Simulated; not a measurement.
# I2Pd2KO6, a composed functional: a self-consistent calculation at fixed positions

Program: an electronic-structure code (development build), plane waves with its own PAW datasets. The cell is a crystal's, with a point defect. It was generated, and needn't be a real material.

## Input

Lengths are in Å, energies in eV and positions fractional. Keys for the starting density, mixing and convergence are left out.

```yaml
crystal:
  lattice:
    - [0.003328, 4.118711, -0.002965]
    - [6.810742, -2.053813, -0.000101]
    - [1.910257, 0.006929, -7.385829]
  atoms:
    - { symbol: I, position: [0.648052, 0.307804, 0.939752] }
    - { symbol: I, position: [0.352849, 0.645153, 0.104204] }
    - { symbol: Pd, position: [0.024244, 0.983993, 0.206122] }
    - { symbol: Pd, position: [0.01668, 0.018025, 0.790778] }
    - { symbol: K, position: [0.669372, 0.29609, 0.433257] }
    - { symbol: O, position: [0.807988, 0.643905, 0.899008] }
    - { symbol: O, position: [0.190806, 0.330265, 0.149692] }
    - { symbol: O, position: [0.491787, 0.985099, 0.787123] }
    - { symbol: O, position: [0.530054, 0.995442, 0.186686] }
    - { symbol: O, position: [0.218603, 0.320884, 0.711124] }
    - { symbol: O, position: [0.898671, 0.68103, 0.263764] }
kpoints:
  mp_grid: { grid: [5, 3, 3], shift: [0.5, 0.0, 0.0] }
magnetization:
  spin_polarized: false
scf:
  occupations: { method: fermi_dirac }
  lower_state_search: "off"
hamiltonian:
  pseudopotentials: { kind: paw }
  xc: { exchange: { rpbe: 0.18, rpw86: 0.82 }, correlation: pbe }
basis:
  ecutwfc: 420
```

## Result

- Free energy: -34111.3775 eV per cell, -3101.0343 eV per atom (its zero depends on the PAW datasets)
- Energy extrapolated to zero smearing: -34111.2746 eV per cell
- Valence electrons: 115
- k-points at the start of the run: 23
- Spin: not polarised

Electrons near each atom are the smooth valence density's integral over a sphere (radii in Å: I 1.40, Pd 1.40, K 1.40, O 0.95). The spheres may overlap, only waves up to 11 Å⁻¹ are summed, and the values aren't ionic charges.

| Atom | Electrons |
|---|---|
| I 1 | 14.75 |
| I 2 | 14.80 |
| Pd 3 | 17.32 |
| Pd 4 | 17.22 |
| K 5 | 7.84 |
| O 6 | 5.44 |
| O 7 | 5.54 |
| O 8 | 5.49 |
| O 9 | 5.54 |
| O 10 | 5.43 |
| O 11 | 5.50 |

Long-wave Fourier components of the smooth valence density, as its integral over the cell times exp(-iG·r), in electrons:

| h k l | d, Å | Re | Im |
|---|---|---|---|
| 0 0 1 | 7.385 | 37.2 | -7.75 |
| 0 1 0 | 6.595 | 16.0 | -9.43 |
| 0 1 1 | 5.676 | 13.5 | 9.18 |
| 0 1 -1 | 4.402 | -15.0 | -0.15 |
| 1 0 0 | 3.933 | 8.38 | 0.62 |
| 1 -1 0 | 3.930 | 13.8 | -7.31 |
| 0 0 2 | 3.693 | -24.5 | -2.01 |
| 0 1 2 | 3.634 | -21.3 | -6.57 |
| 1 0 1 | 3.586 | -8.47 | -2.87 |
| 1 -1 -1 | 3.580 | -1.61 | -1.28 |
| 1 -1 1 | 3.369 | 5.84 | 4.54 |
| 1 0 -1 | 3.367 | 1.59 | -1.18 |
| 0 2 1 | 3.339 | -2.02 | -3.83 |
| 0 2 0 | 3.297 | 8.56 | 0.02 |

This state isn't known to be the ground state.
